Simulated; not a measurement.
# B2Ho, PBE: a self-consistent calculation at fixed positions

Program: an electronic-structure code (development build), plane waves with its own PAW datasets. The cell matches entry 1510717 of the Crystallography Open Database, at 1.008 times its volume per atom.

## Input

Lengths are in Å, energies in eV and positions fractional. Keys for the starting density, mixing and convergence are left out.

```yaml
crystal:
  lattice:
    - [3.289951, 0.0, 0.0]
    - [-1.644975, 2.849182, 0.0]
    - [0.0, 0.0, 3.823402]
  atoms:
    - { symbol: B, position: [0.3333, 0.6667, 0.5] }
    - { symbol: B, position: [0.6666, 0.3333, 0.5] }
    - { symbol: Ho, position: [0.0, 0.0, 0.0] }
kpoints:
  mp_grid: { grid: [6, 6, 5], shift: [0.0, 0.0, 0.0] }
magnetization:
  spin_polarized: false
scf:
  occupations: { method: fermi_dirac }
  lower_state_search: "off"
hamiltonian:
  pseudopotentials: { kind: paw }
  xc: pbe
basis:
  ecutwfc: 420
```

## Result

- Free energy: -11630.1339 eV per cell, -3876.7113 eV per atom (its zero depends on the PAW datasets)
- Energy extrapolated to zero smearing: -11629.8396 eV per cell
- Valence electrons: 27
- k-points at the start of the run: 39
- Spin: not polarised

Electrons near each atom are the smooth valence density's integral over a sphere (radii in Å: B 1.15, Ho 1.40). The spheres may overlap, only waves up to 11 Å⁻¹ are summed, and the values aren't ionic charges.

| Atom | Electrons |
|---|---|
| B 1 | 2.93 |
| B 2 | 2.93 |
| Ho 3 | 19.16 |

Long-wave Fourier components of the smooth valence density, as its integral over the cell times exp(-iG·r), in electrons:

| h k l | d, Å | Re | Im |
|---|---|---|---|
| 0 0 1 | 3.823 | 11.9 | 0.00 |
| 0 1 0 | 2.849 | 11.8 | 0.00 |
| 1 0 0 | 2.849 | 11.8 | 0.00 |
| 1 -1 0 | 2.849 | 11.8 | 0.00 |
| 0 1 1 | 2.285 | 11.6 | 0.00 |
| 0 1 -1 | 2.285 | 11.6 | 0.00 |
| 1 0 1 | 2.285 | 11.6 | 0.00 |
| 1 0 -1 | 2.285 | 11.6 | 0.00 |
| 1 -1 1 | 2.285 | 11.6 | 0.00 |
| 1 -1 -1 | 2.285 | 11.6 | 0.00 |
| 0 0 2 | 1.912 | 9.50 | 0.00 |
| 1 1 0 | 1.645 | 7.27 | 0.00 |
| 1 -2 0 | 1.645 | 7.27 | 0.00 |
| 2 -1 0 | 1.645 | 7.27 | 0.00 |

This state isn't known to be the ground state.
